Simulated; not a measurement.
# Ru2La2Si2, PBE: a self-consistent calculation at fixed positions

Program: an electronic-structure code (development build), plane waves with its own PAW datasets. The cell is a known structure type with other elements put in, then strained and with its atoms displaced. It was generated, and needn't be a real material.

## Input

Lengths are in Å, energies in eV and positions fractional. Keys for the starting density, mixing and convergence are left out.

```yaml
crystal:
  lattice:
    - [4.191184, -0.034242, 0.095151]
    - [-0.034242, 4.080486, -0.048155]
    - [0.156294, -0.0791, 6.763317]
  atoms:
    - { symbol: Ru, position: [0.75465, 0.251643, 0.012984] }
    - { symbol: Ru, position: [0.25092, 0.75191, 0.99998] }
    - { symbol: La, position: [0.246227, 0.237475, 0.675583] }
    - { symbol: La, position: [0.736029, 0.752475, 0.326652] }
    - { symbol: Si, position: [0.256912, 0.241052, 0.175328] }
    - { symbol: Si, position: [0.734934, 0.73516, 0.828844] }
kpoints:
  mp_grid: { grid: [4, 5, 3], shift: [0.5, 0.0, 0.5] }
magnetization:
  spin_polarized: false
scf:
  occupations: { method: fermi_dirac }
  lower_state_search: "off"
hamiltonian:
  pseudopotentials: { kind: paw }
  xc: pbe
basis:
  ecutwfc: 420
```

## Result

- Free energy: -25533.2907 eV per cell, -4255.5484 eV per atom (its zero depends on the PAW datasets)
- Energy extrapolated to zero smearing: -25533.2240 eV per cell
- Valence electrons: 62
- k-points at the start of the run: 30
- Spin: not polarised

Electrons near each atom are the smooth valence density's integral over a sphere (radii in Å: Ru 1.40, La 1.40, Si 1.40). The spheres may overlap, only waves up to 11 Å⁻¹ are summed, and the values aren't ionic charges.

| Atom | Electrons |
|---|---|
| Ru 1 | 15.64 |
| Ru 2 | 15.65 |
| La 3 | 8.37 |
| La 4 | 8.39 |
| Si 5 | 4.07 |
| Si 6 | 3.98 |

Long-wave Fourier components of the smooth valence density, as its integral over the cell times exp(-iG·r), in electrons:

| h k l | d, Å | Re | Im |
|---|---|---|---|
| 0 0 1 | 6.757 | 23.8 | -1.16 |
| 1 0 0 | 4.188 | -0.42 | -0.03 |
| 0 1 0 | 4.079 | 0.51 | 0.02 |
| 1 0 1 | 3.634 | 7.68 | 0.36 |
| 0 1 -1 | 3.528 | -5.57 | -0.08 |
| 1 0 -1 | 3.489 | -6.81 | -0.48 |
| 0 1 1 | 3.457 | 5.02 | 0.08 |
| 0 0 2 | 3.378 | 13.6 | -1.61 |
| 1 -1 0 | 2.945 | -9.20 | 0.18 |
| 1 1 0 | 2.899 | 9.23 | -1.43 |
| 1 -1 1 | 2.749 | -19.7 | 0.74 |
| 1 0 2 | 2.690 | -4.65 | -0.38 |
| 1 1 1 | 2.679 | 19.7 | -1.03 |
| 1 -1 -1 | 2.653 | -19.7 | -0.71 |

This state isn't known to be the ground state.
